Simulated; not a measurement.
# Ag6Sb2, r2SCAN: a self-consistent calculation at fixed positions

Program: an electronic-structure code (development build), plane waves with its own PAW datasets. The cell is strained, with displaced atoms. It was generated, and needn't be a real material.

## Input

Lengths are in Å, energies in eV and positions fractional. Keys for the starting density, mixing and convergence are left out.

```yaml
crystal:
  lattice:
    - [5.999665, 0.036453, -0.021149]
    - [0.029516, 4.83342, -0.010155]
    - [-0.018501, -0.010972, 5.222627]
  atoms:
    - { symbol: Ag, position: [0.258633, 0.005662, 0.836962] }
    - { symbol: Ag, position: [0.757686, 0.000243, 0.841913] }
    - { symbol: Ag, position: [0.755008, 0.493203, 0.171249] }
    - { symbol: Ag, position: [0.249778, 0.50763, 0.155993] }
    - { symbol: Sb, position: [0.991891, 0.017279, 0.321605] }
    - { symbol: Sb, position: [0.49875, 0.492432, 0.663887] }
    - { symbol: Ag, position: [0.998913, 0.497807, 0.674537] }
    - { symbol: Ag, position: [0.500563, 0.003877, 0.322787] }
kpoints:
  mp_grid: { grid: [3, 4, 4], shift: [0.0, 0.0, 0.0] }
magnetization:
  spin_polarized: false
scf:
  occupations: { method: fermi_dirac, width: 0.0883 }
  lower_state_search: "off"
hamiltonian:
  pseudopotentials: { kind: paw }
  xc: r2scan
basis:
  ecutwfc: 500
```

## Result

- Free energy: -58621.4596 eV per cell, -7327.6825 eV per atom (its zero depends on the PAW datasets)
- Energy extrapolated to zero smearing: -58621.4343 eV per cell
- Valence electrons: 144
- k-points at the start of the run: 26
- Spin: not polarised

Electrons near each atom are the smooth valence density's integral over a sphere (radii in Å: Ag 1.40, Sb 1.40). The spheres may overlap, only waves up to 11 Å⁻¹ are summed, and the values aren't ionic charges.

| Atom | Electrons |
|---|---|
| Ag 1 | 18.08 |
| Ag 2 | 18.08 |
| Ag 3 | 18.10 |
| Ag 4 | 18.08 |
| Sb 5 | 13.14 |
| Sb 6 | 13.13 |
| Ag 7 | 18.07 |
| Ag 8 | 18.08 |

Long-wave Fourier components of the smooth valence density, as its integral over the cell times exp(-iG·r), in electrons:

| h k l | d, Å | Re | Im |
|---|---|---|---|
| 1 0 0 | 5.999 | 0.44 | 0.72 |
| 0 0 1 | 5.223 | 8.04 | -0.95 |
| 0 1 0 | 4.833 | -0.04 | -2.98 |
| 1 0 -1 | 3.953 | -0.64 | -8.19 |
| 1 0 1 | 3.925 | 2.33 | 5.99 |
| 1 1 0 | 3.786 | -7.86 | 0.11 |
| 1 -1 0 | 3.741 | -9.60 | 1.05 |
| 0 1 -1 | 3.554 | 1.76 | -4.27 |
| 0 1 1 | 3.540 | 1.30 | 5.82 |
| 1 1 -1 | 3.077 | 3.90 | 2.72 |
| 1 1 1 | 3.054 | 2.29 | -0.03 |
| 1 -1 -1 | 3.043 | 1.49 | -0.43 |
| 1 -1 1 | 3.040 | 3.24 | 2.49 |
| 2 0 0 | 3.000 | -7.44 | 4.48 |

This state isn't known to be the ground state.
